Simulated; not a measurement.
# Li4Zn2Si2Se7S, LDA: a self-consistent calculation at fixed positions

Program: an electronic-structure code (development build), plane waves with its own PAW datasets. The cell is a crystal's, with a point defect. It was generated, and needn't be a real material.

## Input

Lengths are in Å, energies in eV and positions fractional. Keys for the starting density, mixing and convergence are left out.

```yaml
crystal:
  lattice:
    - [6.393118, 0.030431, 0.075083]
    - [0.031859, 6.700247, -0.01321]
    - [0.085623, -0.015918, 7.918051]
  atoms:
    - { symbol: Li, position: [0.060358, 0.848294, 0.889699] }
    - { symbol: Li, position: [0.556238, 0.163229, 0.403444] }
    - { symbol: Li, position: [0.568271, 0.706759, 0.094738] }
    - { symbol: Li, position: [0.0477, 0.314167, 0.612165] }
    - { symbol: Zn, position: [0.515623, 0.681033, 0.638777] }
    - { symbol: Zn, position: [0.01572, 0.314073, 0.138357] }
    - { symbol: Si, position: [0.026786, 0.811157, 0.385231] }
    - { symbol: Si, position: [0.533618, 0.175366, 0.888261] }
    - { symbol: Se, position: [0.638091, 0.33687, 0.652655] }
    - { symbol: Se, position: [0.142906, 0.656766, 0.145301] }
    - { symbol: Se, position: [0.647497, 0.859863, 0.890051] }
    - { symbol: S, position: [0.152862, 0.147351, 0.382907] }
    - { symbol: Se, position: [0.651402, 0.812497, 0.396311] }
    - { symbol: Se, position: [0.152493, 0.190743, 0.895362] }
    - { symbol: Se, position: [0.131203, 0.674448, 0.62766] }
    - { symbol: Se, position: [0.64699, 0.307913, 0.127233] }
kpoints:
  mp_grid: { grid: [3, 3, 3], shift: [0.5, 0.0, 0.5] }
magnetization:
  spin_polarized: false
scf:
  occupations: { method: fermi_dirac, width: 0.0849 }
  lower_state_search: "off"
hamiltonian:
  pseudopotentials: { kind: paw }
  xc: lda
basis:
  ecutwfc: 420
```

## Result

- Free energy: -47080.9013 eV per cell, -2942.5563 eV per atom (its zero depends on the PAW datasets)
- Energy extrapolated to zero smearing: -47080.9013 eV per cell
- Valence electrons: 162
- k-points at the start of the run: 14
- Spin: not polarised

Electrons near each atom are the smooth valence density's integral over a sphere (radii in Å: Li 1.40, Zn 1.40, Si 1.40, Se 1.40, S 1.32). The spheres may overlap, only waves up to 11 Å⁻¹ are summed, and the values aren't ionic charges.

| Atom | Electrons |
|---|---|
| Li 1 | 2.98 |
| Li 2 | 2.97 |
| Li 3 | 3.31 |
| Li 4 | 3.02 |
| Zn 5 | 11.48 |
| Zn 6 | 11.56 |
| Si 7 | 3.46 |
| Si 8 | 3.69 |
| Se 9 | 15.20 |
| Se 10 | 15.14 |
| Se 11 | 15.30 |
| S 12 | 5.29 |
| Se 13 | 15.15 |
| Se 14 | 15.19 |
| Se 15 | 15.19 |
| Se 16 | 15.21 |

Long-wave Fourier components of the smooth valence density, as its integral over the cell times exp(-iG·r), in electrons:

| h k l | d, Å | Re | Im |
|---|---|---|---|
| 0 0 1 | 7.916 | 8.24 | 6.86 |
| 0 1 0 | 6.700 | -9.50 | 6.05 |
| 1 0 0 | 6.392 | -5.03 | 8.43 |
| 0 1 -1 | 5.125 | 9.68 | -24.6 |
| 0 1 1 | 5.104 | 1.34 | -19.3 |
| 1 0 1 | 5.029 | 14.1 | -17.2 |
| 1 0 -1 | 4.919 | 9.99 | 6.83 |
| 1 1 0 | 4.647 | -1.76 | -1.31 |
| 1 -1 0 | 4.603 | -8.82 | 13.4 |
| 1 1 1 | 4.032 | -2.96 | -0.20 |
| 1 -1 1 | 4.013 | 0.18 | 15.4 |
| 1 1 -1 | 3.984 | -12.1 | -6.56 |
| 0 0 2 | 3.958 | 0.57 | -24.3 |
| 1 -1 -1 | 3.946 | -1.75 | -6.33 |

This state isn't known to be the ground state.
